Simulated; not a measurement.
# H2O4In2, r2SCAN: a self-consistent calculation at fixed positions

Program: an electronic-structure code (development build), plane waves with its own PAW datasets. The cell is disordered. It was generated, and needn't be a real material.

## Input

Lengths are in Å, energies in eV and positions fractional. Keys for the starting density, mixing and convergence are left out.

```yaml
crystal:
  lattice:
    - [5.212402, 0.248312, -0.391558]
    - [-0.008918, 3.628963, -0.096589]
    - [0.401448, 0.574302, 4.674215]
  atoms:
    - { symbol: H, position: [0.847923, 0.332867, 0.581279] }
    - { symbol: H, position: [0.452849, 0.425274, 0.287023] }
    - { symbol: O, position: [0.727547, 0.705446, 0.237297] }
    - { symbol: O, position: [0.580245, 0.337287, 0.83811] }
    - { symbol: O, position: [0.805677, 0.914834, 0.764232] }
    - { symbol: O, position: [0.434122, 0.860691, 0.003731] }
    - { symbol: In, position: [0.286363, 0.909973, 0.5035] }
    - { symbol: In, position: [0.074026, 0.370128, 0.977073] }
kpoints:
  mp_grid: { grid: [4, 5, 4], shift: [0.5, 0.5, 0.5] }
magnetization:
  spin_polarized: false
scf:
  occupations: { method: fermi_dirac, width: 0.0254 }
  lower_state_search: "off"
hamiltonian:
  pseudopotentials: { kind: paw }
  xc: r2scan
basis:
  ecutwfc: 500
```

## Result

- Free energy: -13512.7943 eV per cell, -1689.0993 eV per atom (its zero depends on the PAW datasets)
- Energy extrapolated to zero smearing: -13512.7891 eV per cell
- Valence electrons: 52
- k-points at the start of the run: 40
- Spin: not polarised

Electrons near each atom are the smooth valence density's integral over a sphere (radii in Å: H 0.66, O 0.95, In 1.40). The spheres may overlap, only waves up to 11 Å⁻¹ are summed, and the values aren't ionic charges.

| Atom | Electrons |
|---|---|
| H 1 | 0.43 |
| H 2 | 0.48 |
| O 3 | 5.34 |
| O 4 | 5.32 |
| O 5 | 5.36 |
| O 6 | 5.38 |
| In 7 | 11.23 |
| In 8 | 11.21 |

Long-wave Fourier components of the smooth valence density, as the integral over the cell of the density times exp(-iG·r), in electrons:

| h k l | d, Å | Re | Im |
|---|---|---|---|
| 1 0 0 | 5.227 | -2.00 | -3.42 |
| 0 0 1 | 4.705 | 7.96 | 5.57 |
| 0 1 0 | 3.610 | 3.82 | 4.15 |
| 1 0 1 | 3.518 | 1.38 | 4.84 |
| 1 0 -1 | 3.476 | 4.14 | 3.33 |
| 1 1 0 | 3.036 | -6.17 | -9.27 |
| 0 1 1 | 3.004 | -3.42 | -4.33 |
| 1 -1 0 | 2.909 | -3.15 | 1.47 |
| 0 1 -1 | 2.742 | -13.9 | -8.98 |
| 1 1 1 | 2.658 | -14.5 | 6.52 |
| 2 0 0 | 2.613 | -4.00 | -0.56 |
| 1 -1 -1 | 2.555 | 0.70 | 12.0 |
| 1 1 -1 | 2.456 | -1.82 | -2.98 |
| 1 -1 1 | 2.401 | -0.41 | 8.24 |

This state isn't known to be the ground state.
